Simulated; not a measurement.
# Ge2Ag2La, r2SCAN: a self-consistent calculation at fixed positions

Program: an electronic-structure code (development build), plane waves with its own PAW datasets. The cell is a crystal's, with a point defect. It was generated, and needn't be a real material.

## Input

Lengths are in Å, energies in eV and positions fractional. Keys for the starting density, mixing and convergence are left out.

```yaml
crystal:
  lattice:
    - [2.247355, 3.899719, -0.000255]
    - [-2.250443, 3.901502, -0.003276]
    - [0.005233, -0.003531, 7.806203]
  atoms:
    - { symbol: Ge, position: [0.302853, 0.35858, 0.433639] }
    - { symbol: Ge, position: [0.648068, 0.599074, 0.953086] }
    - { symbol: Ag, position: [0.359118, 0.290008, 0.008351] }
    - { symbol: Ag, position: [0.642182, 0.619534, 0.538182] }
    - { symbol: La, position: [0.990397, 0.034944, 0.737641] }
kpoints:
  mp_grid: { grid: [5, 5, 3], shift: [0.5, 0.5, 0.0] }
magnetization:
  spin_polarized: false
scf:
  occupations: { method: methfessel_paxton, width: 0.0745 }
  lower_state_search: "off"
hamiltonian:
  pseudopotentials: { kind: paw }
  xc: r2scan
basis:
  ecutwfc: 500
```

## Result

- Free energy: -30077.2027 eV per cell, -6015.4405 eV per atom (its zero depends on the PAW datasets)
- Energy extrapolated to zero smearing: -30077.2026 eV per cell
- Valence electrons: 77
- k-points at the start of the run: 38
- Spin: not polarised

Electrons near each atom are the smooth valence density's integral over a sphere (radii in Å: Ge 1.40, Ag 1.40, La 1.40). The spheres may overlap, only waves up to 11 Å⁻¹ are summed, and the values aren't ionic charges.

| Atom | Electrons |
|---|---|
| Ge 1 | 12.69 |
| Ge 2 | 12.99 |
| Ag 3 | 18.11 |
| Ag 4 | 18.23 |
| La 5 | 8.26 |

Long-wave Fourier components of the smooth valence density, as its integral over the cell times exp(-iG·r), in electrons:

| h k l | d, Å | Re | Im |
|---|---|---|---|
| 0 0 1 | 7.806 | 0.36 | 10.9 |
| 0 0 2 | 3.903 | 38.5 | 5.07 |
| 1 1 0 | 3.901 | -9.62 | -5.49 |
| 0 1 0 | 3.898 | -24.7 | -7.61 |
| 1 0 0 | 3.895 | -23.0 | -1.11 |
| 1 1 -1 | 3.490 | -13.7 | -0.71 |
| 0 1 -1 | 3.490 | 10.9 | -12.0 |
| 1 1 1 | 3.488 | 8.95 | 14.0 |
| 1 0 1 | 3.486 | -13.4 | -1.42 |
| 0 1 1 | 3.485 | -2.96 | -6.69 |
| 1 0 -1 | 3.484 | 6.31 | -7.05 |
| 0 1 -2 | 2.760 | -28.7 | 0.73 |
| 1 1 -2 | 2.760 | -9.04 | 0.16 |
| 1 0 2 | 2.758 | -18.3 | -2.54 |

This state isn't known to be the ground state.
